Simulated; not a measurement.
# F2La2S, PBE: a self-consistent calculation at fixed positions

Program: an electronic-structure code (development build), plane waves with its own PAW datasets. The cell is a known structure type with other elements put in, at an estimated volume. It was generated, and needn't be a real material.

## Input

Lengths are in Å, energies in eV and positions fractional. Keys for the starting density, mixing and convergence are left out.

```yaml
crystal:
  lattice:
    - [4.181166, 0.0, 0.0]
    - [-2.090583, 3.621, 0.0]
    - [0.0, 0.0, 7.165501]
  atoms:
    - { symbol: F, position: [0.6667, 0.3333, 0.6287] }
    - { symbol: F, position: [0.3333, 0.6667, 0.3713] }
    - { symbol: La, position: [0.66667, 0.33333, 0.27929] }
    - { symbol: La, position: [0.33333, 0.66667, 0.72071] }
    - { symbol: S, position: [0.0, 0.0, 0.0] }
kpoints:
  mp_grid: { grid: [5, 5, 3], shift: [0.0, 0.0, 0.5] }
magnetization:
  spin_polarized: false
scf:
  occupations: { method: fermi_dirac, width: 0.0138 }
  lower_state_search: "off"
hamiltonian:
  pseudopotentials: { kind: paw }
  xc: pbe
basis:
  ecutwfc: 420
```

## Result

- Free energy: -15027.8255 eV per cell, -3005.5651 eV per atom (its zero depends on the PAW datasets)
- Energy extrapolated to zero smearing: -15027.8239 eV per cell
- Valence electrons: 42
- k-points at the start of the run: 24
- Spin: not polarised

Electrons near each atom are the smooth valence density's integral over a sphere (radii in Å: F 0.96, La 1.40, S 1.32). The spheres may overlap, only waves up to 11 Å⁻¹ are summed, and the values aren't ionic charges.

| Atom | Electrons |
|---|---|
| F 1 | 6.73 |
| F 2 | 6.73 |
| La 3 | 8.17 |
| La 4 | 8.17 |
| S 5 | 5.30 |

Long-wave Fourier components of the smooth valence density, as its integral over the cell times exp(-iG·r), in electrons:

| h k l | d, Å | Re | Im |
|---|---|---|---|
| 0 0 1 | 7.165 | -7.26 | 0.00 |
| 1 0 0 | 3.621 | -7.49 | 0.00 |
| 0 1 0 | 3.621 | -7.49 | 0.00 |
| 1 -1 0 | 3.621 | -7.49 | 0.00 |
| 0 0 2 | 3.583 | -6.75 | 0.00 |
| 1 0 1 | 3.232 | 8.25 | 0.00 |
| 1 0 -1 | 3.232 | 6.99 | 0.00 |
| 0 1 1 | 3.232 | 6.99 | 0.00 |
| 0 1 -1 | 3.232 | 8.25 | 0.00 |
| 1 -1 1 | 3.232 | 7.00 | 0.00 |
| 1 -1 -1 | 3.232 | 8.26 | 0.00 |
| 0 1 2 | 2.547 | -1.85 | 0.00 |
| 0 1 -2 | 2.547 | 11.6 | 0.00 |
| 1 0 2 | 2.547 | 11.6 | 0.00 |

This state isn't known to be the ground state.
